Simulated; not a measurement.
# Ag4I4, a composed functional: a self-consistent calculation at fixed positions

Program: an electronic-structure code (development build), plane waves with its own PAW datasets. The cell is a crystal's, with a point defect. It was generated, and needn't be a real material.

## Input

Lengths are in Å, energies in eV and positions fractional. Keys for the starting density, mixing and convergence are left out.

```yaml
crystal:
  lattice:
    - [-3.351282, 3.349198, 6.67741]
    - [3.380519, -3.326183, 6.680521]
    - [3.305576, 3.277366, 0.013063]
  atoms:
    - { symbol: Ag, position: [0.104814, 0.132917, 0.502137] }
    - { symbol: Ag, position: [0.111824, 0.65216, 0.975492] }
    - { symbol: I, position: [0.623287, 0.108587, 0.988988] }
    - { symbol: Ag, position: [0.629685, 0.644527, 0.53735] }
    - { symbol: Ag, position: [0.978387, 0.980088, 0.981979] }
    - { symbol: I, position: [0.013495, 0.488832, 0.493194] }
    - { symbol: I, position: [0.494315, 0.984879, 0.47792] }
    - { symbol: I, position: [0.494043, 0.49678, 0.951358] }
kpoints:
  mp_grid: { grid: [3, 3, 4], shift: [0.0, 0.0, 0.5] }
magnetization:
  spin_polarized: false
scf:
  occupations: { method: fermi_dirac, width: 0.0504 }
  lower_state_search: "off"
hamiltonian:
  pseudopotentials: { kind: paw }
  xc: { exchange: { pbe: 0.11, slater: 0.89 }, correlation: vwn5 }
basis:
  ecutwfc: 420
```

## Result

- Free energy: -59433.9402 eV per cell, -7429.2425 eV per atom (its zero depends on the PAW datasets)
- Energy extrapolated to zero smearing: -59433.9107 eV per cell
- Valence electrons: 144
- k-points at the start of the run: 18
- Spin: not polarised

Electrons near each atom are the smooth valence density's integral over a sphere (radii in Å: Ag 1.40, I 1.40). The spheres may overlap, only waves up to 11 Å⁻¹ are summed, and the values aren't ionic charges.

| Atom | Electrons |
|---|---|
| Ag 1 | 17.89 |
| Ag 2 | 17.96 |
| I 3 | 15.11 |
| Ag 4 | 17.98 |
| Ag 5 | 17.99 |
| I 6 | 15.06 |
| I 7 | 15.12 |
| I 8 | 15.08 |

Long-wave Fourier components of the smooth valence density, as its integral over the cell times exp(-iG·r), in electrons:

| h k l | d, Å | Re | Im |
|---|---|---|---|
| 0 1 0 | 7.733 | 4.83 | 7.88 |
| 1 0 0 | 7.729 | 6.37 | 1.34 |
| 1 1 0 | 6.679 | 0.46 | 1.35 |
| 1 -1 0 | 4.740 | 5.37 | 4.80 |
| 0 0 1 | 4.655 | -0.34 | 10.6 |
| 1 2 0 | 4.031 | -1.65 | 2.00 |
| 2 1 0 | 4.029 | 8.30 | 4.56 |
| 0 1 1 | 4.006 | -0.91 | -0.66 |
| 1 0 -1 | 3.994 | 5.04 | 2.68 |
| 1 0 1 | 3.981 | 1.66 | -1.21 |
| 0 1 -1 | 3.970 | 6.95 | 11.1 |
| 0 2 0 | 3.867 | 42.8 | -46.3 |
| 2 0 0 | 3.864 | 55.7 | -51.7 |
| 1 1 1 | 3.829 | 49.9 | 67.6 |

This state isn't known to be the ground state.
